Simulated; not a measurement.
# HSiGaCaZr2B2, r2SCAN: a self-consistent calculation at fixed positions

Program: an electronic-structure code (development build), plane waves with its own PAW datasets. The cell is a stack of two films. It was generated, and needn't be a real material.

## Input

Lengths are in Å, energies in eV and positions fractional. Keys for the starting density, mixing and convergence are left out.

```yaml
crystal:
  lattice:
    - [3.548133, -0.014517, -0.037018]
    - [-1.799618, 6.158472, -0.075899]
    - [-0.062045, -0.089902, 5.962569]
  atoms:
    - { symbol: H, position: [0.621344, 0.301891, 0.368604] }
    - { symbol: Si, position: [0.360614, 0.665607, 0.297182] }
    - { symbol: Ga, position: [0.777644, 0.480296, 0.173981] }
    - { symbol: Ca, position: [0.038214, 0.997052, 0.20705] }
    - { symbol: Zr, position: [0.419206, 0.93328, 0.669536] }
    - { symbol: Zr, position: [0.701208, 0.531076, 0.762775] }
    - { symbol: B, position: [0.615795, 0.245862, 0.662387] }
    - { symbol: B, position: [0.919264, 0.898537, 0.892029] }
kpoints:
  mp_grid: { grid: [5, 3, 3], shift: [0.0, 0.0, 0.5] }
magnetization:
  spin_polarized: false
scf:
  occupations: { method: cold, width: 0.1307 }
  lower_state_search: "off"
hamiltonian:
  pseudopotentials: { kind: paw }
  xc: r2scan
basis:
  ecutwfc: 500
```

## Result

- Free energy: -14960.5777 eV per cell, -1870.0722 eV per atom (its zero depends on the PAW datasets)
- Energy extrapolated to zero smearing: -14960.5791 eV per cell
- Valence electrons: 58
- k-points at the start of the run: 23
- Spin: not polarised

Electrons near each atom are the smooth valence density's integral over a sphere (radii in Å: H 0.66, Si 1.40, Ga 1.40, Ca 1.40, Zr 1.40, B 1.15). The spheres may overlap, only waves up to 11 Å⁻¹ are summed, and the values aren't ionic charges.

| Atom | Electrons |
|---|---|
| H 1 | 0.64 |
| Si 2 | 3.63 |
| Ga 3 | 12.70 |
| Ca 4 | 8.89 |
| Zr 5 | 10.62 |
| Zr 6 | 10.49 |
| B 7 | 3.33 |
| B 8 | 2.99 |

Long-wave Fourier components of the smooth valence density, as its integral over the cell times exp(-iG·r), in electrons:

| h k l | d, Å | Re | Im |
|---|---|---|---|
| 0 1 0 | 6.149 | -3.52 | 5.40 |
| 0 0 1 | 5.960 | 2.87 | 0.28 |
| 0 1 -1 | 4.346 | -2.18 | -3.52 |
| 0 1 1 | 4.215 | -8.50 | 3.51 |
| 1 -1 0 | 3.416 | -0.71 | -18.2 |
| 1 0 0 | 3.401 | -1.57 | 12.6 |
| 0 2 0 | 3.075 | 22.0 | 5.60 |
| 1 0 -1 | 2.991 | 4.84 | 17.7 |
| 0 0 2 | 2.980 | -20.4 | -12.9 |
| 1 -1 -1 | 2.979 | 7.10 | 0.35 |
| 1 -1 1 | 2.949 | 3.19 | -8.64 |
| 1 0 1 | 2.918 | 8.31 | -6.21 |
| 0 2 -1 | 2.767 | 5.84 | 4.64 |
| 0 1 -2 | 2.714 | 4.35 | -1.54 |

This state isn't known to be the ground state.
